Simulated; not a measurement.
# Na2As4In2K4, r2SCAN: a self-consistent calculation at fixed positions

Program: an electronic-structure code (development build), plane waves with its own PAW datasets. The cell is strained, with displaced atoms. It was generated, and needn't be a real material.

## Input

Lengths are in Å, energies in eV and positions fractional. Keys for the starting density, mixing and convergence are left out.

```yaml
crystal:
  lattice:
    - [-0.123944, 0.156674, 6.688028]
    - [6.727063, 0.043304, -0.123725]
    - [3.474392, 7.392833, -3.229312]
  atoms:
    - { symbol: Na, position: [0.238592, 0.970505, 0.00312] }
    - { symbol: Na, position: [0.760184, 0.982916, 0.023917] }
    - { symbol: As, position: [0.585863, 0.620298, 0.180304] }
    - { symbol: As, position: [0.404808, 0.356314, 0.788232] }
    - { symbol: As, position: [0.886154, 0.810887, 0.768088] }
    - { symbol: As, position: [0.102626, 0.17032, 0.218589] }
    - { symbol: In, position: [0.765304, 0.500457, 0.007055] }
    - { symbol: In, position: [0.250944, 0.507352, 0.010535] }
    - { symbol: K, position: [0.825194, 0.438771, 0.656461] }
    - { symbol: K, position: [0.190768, 0.588463, 0.358077] }
    - { symbol: K, position: [0.704529, 0.023673, 0.348496] }
    - { symbol: K, position: [0.315524, 0.932537, 0.644324] }
kpoints:
  mp_grid: { grid: [3, 3, 3], shift: [0.0, 0.5, 0.0] }
magnetization:
  spin_polarized: false
scf:
  occupations: { method: fermi_dirac }
  lower_state_search: "off"
hamiltonian:
  pseudopotentials: { kind: paw }
  xc: r2scan
basis:
  ecutwfc: 500
```

## Result

- Free energy: -39835.8795 eV per cell, -3319.6566 eV per atom (its zero depends on the PAW datasets)
- Energy extrapolated to zero smearing: -39835.8793 eV per cell
- Valence electrons: 140
- k-points at the start of the run: 14
- Spin: not polarised

Electrons near each atom are the smooth valence density's integral over a sphere (radii in Å: Na 1.40, As 1.40, In 1.40, K 1.40). The spheres may overlap, only waves up to 11 Å⁻¹ are summed, and the values aren't ionic charges.

| Atom | Electrons |
|---|---|
| Na 1 | 8.34 |
| Na 2 | 8.37 |
| As 3 | 14.23 |
| As 4 | 14.00 |
| As 5 | 14.11 |
| As 6 | 14.11 |
| In 7 | 11.50 |
| In 8 | 11.50 |
| K 9 | 7.87 |
| K 10 | 7.85 |
| K 11 | 7.86 |
| K 12 | 7.85 |

Long-wave Fourier components of the smooth valence density, as the integral over the cell of the density times exp(-iG·r), in electrons:

| h k l | d, Å | Re | Im |
|---|---|---|---|
| 0 0 1 | 7.443 | 34.8 | -1.23 |
| 1 0 0 | 6.205 | 1.29 | 0.01 |
| 0 1 1 | 6.160 | -14.4 | -1.01 |
| 0 1 0 | 6.095 | -11.9 | 5.22 |
| 1 0 -1 | 5.988 | -0.79 | 2.06 |
| 1 -1 -1 | 4.829 | -12.1 | 1.05 |
| 1 1 0 | 4.652 | -0.64 | -0.02 |
| 1 -1 0 | 4.096 | 27.2 | -0.44 |
| 1 0 1 | 4.077 | -4.14 | 0.26 |
| 1 1 1 | 4.023 | -22.0 | -7.94 |
| 0 1 2 | 4.020 | 0.92 | 6.54 |
| 1 -1 -2 | 4.008 | -26.4 | 6.02 |
| 0 1 -1 | 3.965 | -5.13 | 3.23 |
| 1 0 -2 | 3.896 | -5.25 | -2.56 |

This state isn't known to be the ground state.
